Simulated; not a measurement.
# In4Au2Ca2, a composed functional: a self-consistent calculation at fixed positions

Program: an electronic-structure code (development build), plane waves with its own PAW datasets. The cell matches entry 1510060 of the Crystallography Open Database, at 1.026 times its volume per atom.

## Input

Lengths are in Å, energies in eV and positions fractional. Keys for the starting density, mixing and convergence are left out.

```yaml
crystal:
  lattice:
    - [4.603376, 0.0, 0.0]
    - [2.301688, -5.420958, 0.0]
    - [0.0, 0.0, -7.663282]
  atoms:
    - { symbol: In, position: [0.36418, 0.27164, 0.94871] }
    - { symbol: In, position: [0.63582, 0.72836, 0.44871] }
    - { symbol: In, position: [0.63582, 0.72836, 0.05129] }
    - { symbol: In, position: [0.36418, 0.27164, 0.55129] }
    - { symbol: Au, position: [0.78843, 0.42314, 0.75] }
    - { symbol: Au, position: [0.21157, 0.57686, 0.25] }
    - { symbol: Ca, position: [0.07451, 0.85098, 0.75] }
    - { symbol: Ca, position: [0.92549, 0.14902, 0.25] }
kpoints:
  mp_grid: { grid: [4, 4, 3], shift: [0.0, 0.0, 0.0] }
magnetization:
  spin_polarized: false
scf:
  occupations: { method: tetrahedron }
  lower_state_search: "off"
hamiltonian:
  pseudopotentials: { kind: paw }
  xc:
    exchange: { pbe: { weight: 1.0, kappa: 0.737, mu: 0.1471 } }
    correlation: lyp
basis:
  ecutwfc: 420
```

## Result

- Free energy: -51761.0947 eV per cell, -6470.1368 eV per atom (its zero depends on the PAW datasets)
- Valence electrons: 110
- k-points at the start of the run: 14
- Spin: not polarised

Electrons near each atom are the smooth valence density's integral over a sphere (radii in Å: In 1.40, Au 1.40, Ca 1.40). The spheres may overlap, only waves up to 11 Å⁻¹ are summed, and the values aren't ionic charges.

| Atom | Electrons |
|---|---|
| In 1 | 11.53 |
| In 2 | 11.53 |
| In 3 | 11.53 |
| In 4 | 11.53 |
| Au 5 | 17.92 |
| Au 6 | 17.92 |
| Ca 7 | 8.43 |
| Ca 8 | 8.43 |

Long-wave Fourier components of the smooth valence density, as its integral over the cell times exp(-iG·r), in electrons:

| h k l | d, Å | Re | Im |
|---|---|---|---|
| 0 1 0 | 5.421 | -25.2 | 0.00 |
| 0 1 1 | 4.426 | 14.7 | 0.00 |
| 0 1 -1 | 4.426 | -14.7 | 0.00 |
| 1 0 0 | 4.237 | -5.69 | 0.00 |
| 1 1 0 | 4.237 | -5.69 | 0.00 |
| 0 0 2 | 3.832 | -12.3 | 0.00 |
| 1 0 1 | 3.708 | -12.4 | 0.00 |
| 1 0 -1 | 3.708 | 12.4 | 0.00 |
| 1 1 1 | 3.708 | 12.4 | 0.00 |
| 1 1 -1 | 3.708 | -12.4 | 0.00 |
| 0 1 2 | 3.129 | 11.3 | 0.00 |
| 0 1 -2 | 3.129 | 11.3 | 0.00 |
| 1 2 0 | 2.843 | 11.0 | 0.00 |
| 1 -1 0 | 2.843 | 11.0 | 0.00 |

This state isn't known to be the ground state.
